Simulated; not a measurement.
# Pd3Ce3Mg3, r2SCAN: a self-consistent calculation at fixed positions

Program: an electronic-structure code (development build), plane waves with its own PAW datasets. The cell is a known structure type with other elements put in, at an estimated volume. It was generated, and needn't be a real material.

## Input

Lengths are in Å, energies in eV and positions fractional. Keys for the starting density, mixing and convergence are left out.

```yaml
crystal:
  lattice:
    - [7.60237425, 0.0, 0.0]
    - [-3.80118763, 6.58385479, 0.0]
    - [0.0, 0.0, 4.16679663]
  atoms:
    - { symbol: Pd, position: [0.0, 0.0, 0.0] }
    - { symbol: Ce, position: [0.41444, 0.0, 0.0] }
    - { symbol: Ce, position: [0.58556, 0.58556, 0.0] }
    - { symbol: Ce, position: [0.0, 0.41444, 0.0] }
    - { symbol: Mg, position: [0.7612, 0.0, 0.5] }
    - { symbol: Mg, position: [0.2388, 0.2388, 0.5] }
    - { symbol: Mg, position: [0.0, 0.7612, 0.5] }
    - { symbol: Pd, position: [0.6667, 0.3333, 0.5] }
    - { symbol: Pd, position: [0.3333, 0.6667, 0.5] }
kpoints:
  mp_grid: { grid: [3, 3, 4], shift: [0.0, 0.0, 0.0] }
magnetization:
  spin_polarized: true
scf:
  occupations: { method: fermi_dirac, width: 0.1296 }
hamiltonian:
  pseudopotentials: { kind: paw }
  xc: r2scan
basis:
  ecutwfc: 500
```

## Result

- Free energy: -46511.2207 eV per cell, -5167.9134 eV per atom (its zero depends on the PAW datasets)
- Energy extrapolated to zero smearing: -46510.9379 eV per cell
- Valence electrons: 120
- k-points at the start of the run: 12
- Spin: collinear
- Total spin moment of the cell: about 3.5 μB

Electrons near each atom are the smooth valence density's integral over a sphere (radii in Å: Pd 1.40, Ce 1.40, Mg 1.40). The spheres may overlap, only waves up to 11 Å⁻¹ are summed, and the values aren't ionic charges. The spin moments are the program's own, from other spheres that don't overlap.

| Atom | Electrons | Spin moment, μB |
|---|---|---|
| Pd 1 | 17.37 | 0.01 |
| Ce 2 | 9.30 | 0.99 |
| Ce 3 | 9.30 | 0.99 |
| Ce 4 | 9.30 | 0.99 |
| Mg 5 | 9.02 | 0.01 |
| Mg 6 | 9.02 | 0.01 |
| Mg 7 | 9.02 | 0.01 |
| Pd 8 | 17.35 | -0.02 |
| Pd 9 | 17.35 | -0.02 |

Long-wave Fourier components of the smooth valence density, as its integral over the cell times exp(-iG·r), in electrons:

| h k l | d, Å | Re | Im |
|---|---|---|---|
| 1 0 0 | 6.584 | 3.55 | 0.00 |
| 0 1 0 | 6.584 | 3.55 | 0.00 |
| 1 -1 0 | 6.584 | 3.54 | 0.00 |
| 0 0 1 | 4.167 | -17.6 | 0.00 |
| 1 1 0 | 3.801 | 26.4 | 2.48 |
| 2 -1 0 | 3.801 | 26.4 | -2.48 |
| 1 -2 0 | 3.801 | 26.4 | 2.48 |
| 1 0 1 | 3.521 | 13.4 | 0.00 |
| 1 0 -1 | 3.521 | 13.4 | 0.00 |
| 0 1 1 | 3.521 | 13.4 | 0.00 |
| 0 1 -1 | 3.521 | 13.4 | 0.00 |
| 1 -1 1 | 3.521 | 13.4 | 0.00 |
| 1 -1 -1 | 3.521 | 13.4 | 0.00 |
| 2 0 0 | 3.292 | 3.03 | 0.00 |

This state isn't known to be the ground state. An open f shell has many self-consistent states, and a run often ends in a higher one.
